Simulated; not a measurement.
# B4Pd4Ir4, r2SCAN: a self-consistent calculation at fixed positions

Program: an electronic-structure code (development build), plane waves with its own PAW datasets. The cell is strained, with displaced atoms. It was generated, and needn't be a real material.

## Input

Lengths are in Å, energies in eV and positions fractional. Keys for the starting density, mixing and convergence are left out.

```yaml
crystal:
  lattice:
    - [0.054868, 4.161863, 3.12339]
    - [-0.061639, -4.335661, 3.353625]
    - [5.029541, 0.154186, -3.243687]
  atoms:
    - { symbol: B, position: [0.701689, 0.312461, 0.958529] }
    - { symbol: B, position: [0.358878, 0.746057, 0.039232] }
    - { symbol: B, position: [0.510637, 0.604307, 0.54971] }
    - { symbol: B, position: [0.05535, 0.932539, 0.479338] }
    - { symbol: Pd, position: [0.845665, 0.537355, 0.727747] }
    - { symbol: Pd, position: [0.822685, 0.159248, 0.280659] }
    - { symbol: Pd, position: [0.873163, 0.073713, 0.785451] }
    - { symbol: Pd, position: [0.285454, 0.135867, 0.234989] }
    - { symbol: Ir, position: [0.651463, 0.621591, 0.263818] }
    - { symbol: Ir, position: [0.318171, 0.359895, 0.73141] }
    - { symbol: Ir, position: [0.117127, 0.595694, 0.236841] }
    - { symbol: Ir, position: [0.372843, 0.884719, 0.747113] }
kpoints:
  mp_grid: { grid: [4, 4, 4], shift: [0.0, 0.0, 0.0] }
magnetization:
  spin_polarized: false
scf:
  occupations: { method: fermi_dirac, width: 0.0344 }
  lower_state_search: "off"
hamiltonian:
  pseudopotentials: { kind: paw }
  xc: r2scan
basis:
  ecutwfc: 500
```

## Result

- Free energy: -76365.3570 eV per cell, -6363.7797 eV per atom (its zero depends on the PAW datasets)
- Energy extrapolated to zero smearing: -76365.3497 eV per cell
- Valence electrons: 152
- k-points at the start of the run: 36
- Spin: not polarised

Electrons near each atom are the smooth valence density's integral over a sphere (radii in Å: B 1.15, Pd 1.40, Ir 1.40). The spheres may overlap, only waves up to 11 Å⁻¹ are summed, and the values aren't ionic charges.

| Atom | Electrons |
|---|---|
| B 1 | 3.66 |
| B 2 | 3.22 |
| B 3 | 3.59 |
| B 4 | 3.67 |
| Pd 5 | 17.73 |
| Pd 6 | 17.63 |
| Pd 7 | 17.93 |
| Pd 8 | 17.61 |
| Ir 9 | 16.71 |
| Ir 10 | 16.54 |
| Ir 11 | 16.69 |
| Ir 12 | 16.69 |

Long-wave Fourier components of the smooth valence density, as its integral over the cell times exp(-iG·r), in electrons:

| h k l | d, Å | Re | Im |
|---|---|---|---|
| 0 0 1 | 5.025 | -2.20 | 0.22 |
| 0 1 -1 | 4.711 | 5.28 | -4.07 |
| 0 1 0 | 4.643 | -3.24 | -9.10 |
| 1 0 0 | 4.516 | 7.11 | 1.68 |
| 1 0 -1 | 4.461 | 1.32 | 0.09 |
| 1 -1 0 | 4.243 | -0.17 | 2.38 |
| 1 -1 1 | 3.286 | -6.10 | -0.24 |
| 1 1 -1 | 3.235 | 0.09 | 1.68 |
| 1 -1 -1 | 3.200 | -1.84 | 3.23 |
| 0 1 -2 | 2.852 | -2.93 | -0.81 |
| 0 1 1 | 2.807 | 1.00 | -0.22 |
| 1 0 1 | 2.806 | -1.68 | -2.91 |
| 1 0 -2 | 2.766 | 4.81 | -5.14 |
| 1 1 -2 | 2.721 | 10.3 | -5.65 |

This state isn't known to be the ground state.
